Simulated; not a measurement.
# Ir4PBi, a composed functional: a self-consistent calculation at fixed positions

Program: an electronic-structure code (development build), plane waves with its own PAW datasets. The cell is a crystal's, with a point defect. It was generated, and needn't be a real material.

## Input

Lengths are in Å, energies in eV and positions fractional. Keys for the starting density, mixing and convergence are left out.

```yaml
crystal:
  lattice:
    - [-5.681304, 2.820837, 2.865988]
    - [2.834369, 0.004312, 2.849109]
    - [2.845769, 2.83816, -0.007088]
  atoms:
    - { symbol: Ir, position: [0.133949, 0.356171, 0.399606] }
    - { symbol: Ir, position: [0.613781, 0.875617, 0.87586] }
    - { symbol: Ir, position: [0.379821, 0.136003, 0.110208] }
    - { symbol: Ir, position: [0.877087, 0.630442, 0.624088] }
    - { symbol: P, position: [0.010334, 0.021482, 0.006979] }
    - { symbol: Bi, position: [0.497545, 0.504233, 0.506593] }
kpoints:
  mp_grid: { grid: [3, 5, 5], shift: [0.0, 0.5, 0.0] }
magnetization:
  spin_polarized: false
scf:
  occupations: { method: methfessel_paxton, width: 0.2387 }
  lower_state_search: "off"
hamiltonian:
  pseudopotentials: { kind: paw }
  xc: { exchange: { rpbe: 0.15, pbe: 0.85 }, correlation: pbesol }
total_charge: -1
basis:
  ecutwfc: 420
```

## Result

- Free energy: -60956.8191 eV per cell, -10159.4698 eV per atom (its zero depends on the PAW datasets)
- Energy extrapolated to zero smearing: -60956.8195 eV per cell
- Valence electrons: 89
- k-points at the start of the run: 38
- Spin: not polarised

Electrons near each atom are the smooth valence density's integral over a sphere (radii in Å: Ir 1.40, P 1.39, Bi 1.40). The spheres may overlap, only waves up to 11 Å⁻¹ are summed, and the values aren't ionic charges.

| Atom | Electrons |
|---|---|
| Ir 1 | 16.52 |
| Ir 2 | 16.72 |
| Ir 3 | 16.82 |
| Ir 4 | 16.37 |
| P 5 | 5.41 |
| Bi 6 | 14.35 |

Long-wave Fourier components of the smooth valence density, as its integral over the cell times exp(-iG·r), in electrons:

| h k l | d, Å | Re | Im |
|---|---|---|---|
| 1 0 0 | 6.564 | -10.4 | -1.63 |
| 0 1 0 | 3.435 | -5.99 | -1.25 |
| 1 -1 -1 | 3.426 | -8.08 | -0.26 |
| 0 0 1 | 3.425 | -7.13 | 2.30 |
| 1 0 -1 | 3.292 | 7.22 | 0.46 |
| 2 0 0 | 3.282 | 11.9 | 0.15 |
| 0 1 1 | 3.281 | 11.0 | -0.93 |
| 1 -1 0 | 3.275 | 12.3 | 0.32 |
| 1 1 0 | 2.855 | -29.0 | -0.25 |
| 2 -1 -1 | 2.840 | -28.8 | 0.91 |
| 1 0 1 | 2.833 | -28.6 | 0.46 |
| 2 0 -1 | 2.620 | -3.96 | -0.50 |
| 1 1 1 | 2.608 | -4.80 | -1.11 |
| 2 -1 0 | 2.598 | -3.29 | -2.77 |

This state isn't known to be the ground state.
